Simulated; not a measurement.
# Pt3Gd, a composed functional: a self-consistent calculation at fixed positions

Program: an electronic-structure code (development build), plane waves with its own PAW datasets. The cell is a known structure type with other elements put in, then strained and with its atoms displaced. It was generated, and needn't be a real material.

## Input

Lengths are in Å, energies in eV and positions fractional. Keys for the starting density, mixing and convergence are left out.

```yaml
crystal:
  lattice:
    - [3.905262, -0.000867, 0.006139]
    - [-0.000867, 3.953292, 0.00482]
    - [0.006139, 0.00482, 3.941473]
  atoms:
    - { symbol: Pt, position: [0.002478, 0.513582, 0.47649] }
    - { symbol: Pt, position: [0.499186, 0.013134, 0.509832] }
    - { symbol: Pt, position: [0.498036, 0.51877, 0.015135] }
    - { symbol: Gd, position: [0.993987, 0.996245, 0.00587] }
kpoints:
  mp_grid: { grid: [5, 5, 5], shift: [0.0, 0.0, 0.0] }
magnetization:
  spin_polarized: false
scf:
  occupations: { method: fermi_dirac }
  lower_state_search: standard
hamiltonian:
  pseudopotentials: { kind: paw }
  xc: { exchange: r2scan, correlation: pbe }
basis:
  ecutwfc: 500
```

## Result

- Free energy: -46944.3712 eV per cell, -11736.0928 eV per atom (its zero depends on the PAW datasets)
- Energy extrapolated to zero smearing: -46944.2738 eV per cell
- Valence electrons: 72
- k-points at the start of the run: 63
- Spin: not polarised

Electrons near each atom are the smooth valence density's integral over a sphere (radii in Å: Pt 1.40, Gd 1.40). The spheres may overlap, only waves up to 11 Å⁻¹ are summed, and the values aren't ionic charges.

| Atom | Electrons |
|---|---|
| Pt 1 | 17.34 |
| Pt 2 | 17.31 |
| Pt 3 | 17.33 |
| Gd 4 | 16.40 |

Long-wave Fourier components of the smooth valence density, as the integral over the cell of the density times exp(-iG·r), in electrons:

| h k l | d, Å | Re | Im |
|---|---|---|---|
| 0 1 0 | 3.953 | -0.38 | 1.92 |
| 0 0 1 | 3.941 | -0.38 | -2.88 |
| 1 0 0 | 3.905 | -0.48 | 0.05 |
| 0 1 1 | 2.795 | -0.02 | 4.13 |
| 0 1 -1 | 2.788 | -0.62 | -1.30 |
| 1 -1 0 | 2.779 | -0.35 | -0.14 |
| 1 0 1 | 2.779 | -0.22 | -1.08 |
| 1 1 0 | 2.778 | -0.32 | 1.34 |
| 1 0 -1 | 2.770 | -0.18 | 1.98 |
| 1 1 1 | 2.275 | 31.1 | -2.10 |
| 1 -1 1 | 2.272 | 31.1 | 2.00 |
| 1 -1 -1 | 2.271 | 31.0 | 2.71 |
| 1 1 -1 | 2.266 | 30.9 | -1.38 |
| 0 2 0 | 1.977 | 24.8 | -3.27 |

A later search on this cell and these settings reached a state 1.7 meV per atom lower, so the state above isn't the ground state. Spin polarisation was switched off, and a magnetic state may lie much lower.
